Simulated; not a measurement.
# NC4H9, r2SCAN: a self-consistent calculation at fixed positions

Program: an electronic-structure code (development build), plane waves with its own PAW datasets. The system is an isolated atom, molecule or cluster in a periodic box.

## Input

Lengths are in Å, energies in eV and positions fractional. Keys for the starting density, mixing and convergence are left out.

```yaml
crystal:
  lattice:
    - [15.169025, 0.0, 0.0]
    - [0.0, 15.748346, 0.0]
    - [0.0, 0.0, 14.618416]
  atoms:
    - { symbol: "N", position: [0.579757923, 0.598591971, 0.422466629] }
    - { symbol: C, position: [0.503822903, 0.56024214, 0.471475542] }
    - { symbol: C, position: [0.430150747, 0.586821492, 0.466933457] }
    - { symbol: C, position: [0.53098439, 0.490392348, 0.545269439] }
    - { symbol: C, position: [0.481279403, 0.4065986, 0.516916659] }
    - { symbol: H, position: [0.627439117, 0.61801802, 0.471933613] }
    - { symbol: H, position: [0.610239528, 0.562215207, 0.386593537] }
    - { symbol: H, position: [0.419514834, 0.641144205, 0.413767741] }
    - { symbol: H, position: [0.372560883, 0.563029304, 0.502473212] }
    - { symbol: H, position: [0.595510328, 0.483851431, 0.541419701] }
    - { symbol: H, position: [0.510070963, 0.510383782, 0.613406463] }
    - { symbol: H, position: [0.51326414, 0.358855795, 0.555330374] }
    - { symbol: H, position: [0.414579213, 0.420240754, 0.531876406] }
    - { symbol: H, position: [0.49434311, 0.407570116, 0.450034222] }
kpoints:
  mp_grid: { grid: [1, 1, 1], shift: [0.0, 0.0, 0.0] }
magnetization:
  spin_polarized: false
scf:
  occupations: { method: cold, width: 0.0306 }
  lower_state_search: "off"
hamiltonian:
  pseudopotentials: { kind: paw }
  xc: r2scan
basis:
  ecutwfc: 500
```

## Result

- Free energy: -1533.9704 eV per cell, -109.5693 eV per atom (its zero depends on the PAW datasets)
- Energy extrapolated to zero smearing: -1533.9704 eV per cell
- Valence electrons: 30
- k-points at the start of the run: 1
- Spin: not polarised

Electrons near each atom are the smooth valence density's integral over a sphere (radii in Å: N 1.02, C 1.06, H 0.66). The spheres may overlap, only waves up to 11 Å⁻¹ are summed, and the values aren't ionic charges.

| Atom | Electrons |
|---|---|
| N 1 | 5.52 |
| C 2 | 4.91 |
| C 3 | 4.86 |
| C 4 | 4.66 |
| C 5 | 4.76 |
| H 6 | 0.88 |
| H 7 | 1.21 |
| H 8 | 0.78 |
| H 9 | 0.88 |
| H 10 | 1.04 |
| H 11 | 0.88 |
| H 12 | 0.92 |
| H 13 | 0.92 |
| H 14 | 1.01 |

Long-wave Fourier components of the smooth valence density, as its integral over the cell times exp(-iG·r), in electrons:

| h k l | d, Å | Re | Im |
|---|---|---|---|
| 0 1 0 | 15.748 | -25.6 | 4.37 |
| 1 0 0 | 15.169 | -27.1 | 1.35 |
| 0 0 1 | 14.618 | -27.7 | -2.54 |
| 1 1 0 | 10.925 | 22.2 | -4.63 |
| 1 -1 0 | 10.925 | 24.1 | 2.16 |
| 0 1 1 | 10.714 | 26.8 | -1.97 |
| 0 1 -1 | 10.714 | 20.4 | -5.51 |
| 1 0 1 | 10.526 | 25.9 | 1.04 |
| 1 0 -1 | 10.526 | 24.3 | -2.94 |
| 1 1 1 | 8.751 | -24.0 | 2.93 |
| 1 1 -1 | 8.751 | -17.2 | 4.58 |
| 1 -1 1 | 8.751 | -20.0 | -3.85 |
| 1 -1 -1 | 8.751 | -24.5 | -0.12 |
| 0 2 0 | 7.874 | 14.6 | -6.98 |

This state isn't known to be the ground state.
